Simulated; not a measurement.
# Br6Au2Rb2, r2SCAN: a self-consistent calculation at fixed positions

Program: an electronic-structure code (development build), plane waves with its own PAW datasets. The cell is strained, with displaced atoms. It was generated, and needn't be a real material.

## Input

Lengths are in Å, energies in eV and positions fractional. Keys for the starting density, mixing and convergence are left out.

```yaml
crystal:
  lattice:
    - [-0.213401, 7.15854, 0.059883]
    - [3.444791, -3.627142, 5.284066]
    - [5.062785, 3.376116, -5.012496]
  atoms:
    - { symbol: Br, position: [0.292351, 0.211307, 0.645509] }
    - { symbol: Br, position: [0.686811, 0.809554, 0.372589] }
    - { symbol: Au, position: [0.004904, 0.043392, 0.030536] }
    - { symbol: Rb, position: [0.763719, 0.290508, 0.731527] }
    - { symbol: Rb, position: [0.248445, 0.759116, 0.293423] }
    - { symbol: Au, position: [0.525375, 0.535942, 0.509515] }
    - { symbol: Br, position: [0.295252, 0.254183, 0.135883] }
    - { symbol: Br, position: [0.202373, 0.738129, 0.828152] }
    - { symbol: Br, position: [0.722044, 0.776167, 0.85861] }
    - { symbol: Br, position: [0.804358, 0.24989, 0.198752] }
kpoints:
  mp_grid: { grid: [3, 3, 3], shift: [0.5, 0.5, 0.0] }
magnetization:
  spin_polarized: false
scf:
  occupations: { method: fermi_dirac, width: 0.0791 }
  lower_state_search: "off"
hamiltonian:
  pseudopotentials: { kind: paw }
  xc: r2scan
basis:
  ecutwfc: 500
```

## Result

- Free energy: -49647.7384 eV per cell, -4964.7738 eV per atom (its zero depends on the PAW datasets)
- Energy extrapolated to zero smearing: -49647.7379 eV per cell
- Valence electrons: 98
- k-points at the start of the run: 14
- Spin: not polarised

Electrons near each atom are the smooth valence density's integral over a sphere (radii in Å: Br 1.40, Au 1.40, Rb 1.40). The spheres may overlap, only waves up to 11 Å⁻¹ are summed, and the values aren't ionic charges.

| Atom | Electrons |
|---|---|
| Br 1 | 6.17 |
| Br 2 | 6.45 |
| Au 3 | 18.21 |
| Rb 4 | 7.46 |
| Rb 5 | 7.45 |
| Au 6 | 18.06 |
| Br 7 | 6.48 |
| Br 8 | 6.02 |
| Br 9 | 6.15 |
| Br 10 | 6.22 |

Long-wave Fourier components of the smooth valence density, as its integral over the cell times exp(-iG·r), in electrons:

| h k l | d, Å | Re | Im |
|---|---|---|---|
| 0 0 1 | 7.050 | 1.37 | -1.73 |
| 0 1 0 | 6.133 | 2.17 | -0.74 |
| 1 0 0 | 5.948 | -1.96 | 1.85 |
| 1 -1 1 | 5.838 | 5.40 | 1.20 |
| 1 -1 0 | 5.604 | 27.1 | 5.54 |
| 1 0 1 | 5.304 | 29.0 | -6.14 |
| 0 1 -1 | 5.204 | 27.0 | -2.59 |
| 0 1 1 | 4.208 | 28.0 | -12.9 |
| 1 0 -1 | 4.041 | 33.6 | -0.02 |
| 1 -1 2 | 3.861 | 34.9 | -5.05 |
| 1 -1 -1 | 3.662 | -5.78 | 2.96 |
| 1 -2 1 | 3.620 | 27.4 | 10.6 |
| 1 1 0 | 3.584 | 26.8 | -9.70 |
| 2 -1 1 | 3.574 | 28.7 | 0.41 |

This state isn't known to be the ground state.
